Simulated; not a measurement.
# Cu2F8Nb2Rh, PBE: a self-consistent calculation at fixed positions

Program: an electronic-structure code (development build), plane waves with its own PAW datasets. The cell is a crystal's, with a point defect. It was generated, and needn't be a real material.

## Input

Lengths are in Å, energies in eV and positions fractional. Keys for the starting density, mixing and convergence are left out.

```yaml
crystal:
  lattice:
    - [3.98999, 5.851888, -0.010378]
    - [-4.095702, 5.89776, -0.049935]
    - [0.367122, 0.425644, 3.957392]
  atoms:
    - { symbol: Cu, position: [0.628659, 0.819926, 0.271804] }
    - { symbol: Cu, position: [0.360354, 0.196313, 0.704472] }
    - { symbol: F, position: [0.304069, 0.491502, 0.713972] }
    - { symbol: F, position: [0.668025, 0.5308, 0.286991] }
    - { symbol: F, position: [0.405992, 0.883527, 0.676569] }
    - { symbol: F, position: [0.596432, 0.095849, 0.354036] }
    - { symbol: Nb, position: [0.180417, 0.758961, 0.727897] }
    - { symbol: Nb, position: [0.823172, 0.216418, 0.281634] }
    - { symbol: F, position: [0.074556, 0.848386, 0.244386] }
    - { symbol: F, position: [0.922418, 0.141237, 0.7183] }
    - { symbol: F, position: [0.839174, 0.781017, 0.808676] }
    - { symbol: F, position: [0.170288, 0.238118, 0.171401] }
    - { symbol: Rh, position: [0.598142, 0.537971, 0.748137] }
kpoints:
  mp_grid: { grid: [3, 3, 5], shift: [0.0, 0.0, 0.5] }
magnetization:
  spin_polarized: false
scf:
  occupations: { method: fermi_dirac, width: 0.0245 }
  lower_state_search: "off"
hamiltonian:
  pseudopotentials: { kind: paw }
  xc: pbe
total_charge: 1
basis:
  ecutwfc: 420
```

## Result

- Free energy: -35226.9745 eV per cell, -2709.7673 eV per atom (its zero depends on the PAW datasets)
- Energy extrapolated to zero smearing: -35226.9580 eV per cell
- Valence electrons: 136
- k-points at the start of the run: 23
- Spin: not polarised

Electrons near each atom are the smooth valence density's integral over a sphere (radii in Å: Cu 1.40, F 0.96, Nb 1.40, Rh 1.40). The spheres may overlap, only waves up to 11 Å⁻¹ are summed, and the values aren't ionic charges.

| Atom | Electrons |
|---|---|
| Cu 1 | 18.52 |
| Cu 2 | 18.37 |
| F 3 | 6.80 |
| F 4 | 6.81 |
| F 5 | 6.71 |
| F 6 | 6.73 |
| Nb 7 | 11.49 |
| Nb 8 | 11.15 |
| F 9 | 6.70 |
| F 10 | 6.73 |
| F 11 | 6.63 |
| F 12 | 6.62 |
| Rh 13 | 16.39 |

Long-wave Fourier components of the smooth valence density, as its integral over the cell times exp(-iG·r), in electrons:

| h k l | d, Å | Re | Im |
|---|---|---|---|
| 0 1 0 | 6.705 | 8.58 | 4.84 |
| 1 0 0 | 6.553 | -24.5 | 7.44 |
| 1 1 0 | 5.844 | -2.10 | -8.09 |
| 1 -1 0 | 4.023 | 19.4 | -0.19 |
| 0 0 1 | 3.958 | -14.7 | 13.4 |
| 1 0 1 | 3.615 | 41.8 | -8.97 |
| 1 2 0 | 3.541 | -13.8 | 12.4 |
| 2 1 0 | 3.473 | 41.9 | 15.6 |
| 1 1 1 | 3.445 | -8.78 | 7.91 |
| 0 1 -1 | 3.443 | -8.68 | 16.6 |
| 0 1 1 | 3.374 | -0.56 | -10.3 |
| 0 2 0 | 3.352 | -26.1 | -5.27 |
| 2 0 0 | 3.276 | -11.0 | -11.6 |
| 1 0 -1 | 3.199 | -18.3 | 7.26 |

This state isn't known to be the ground state.
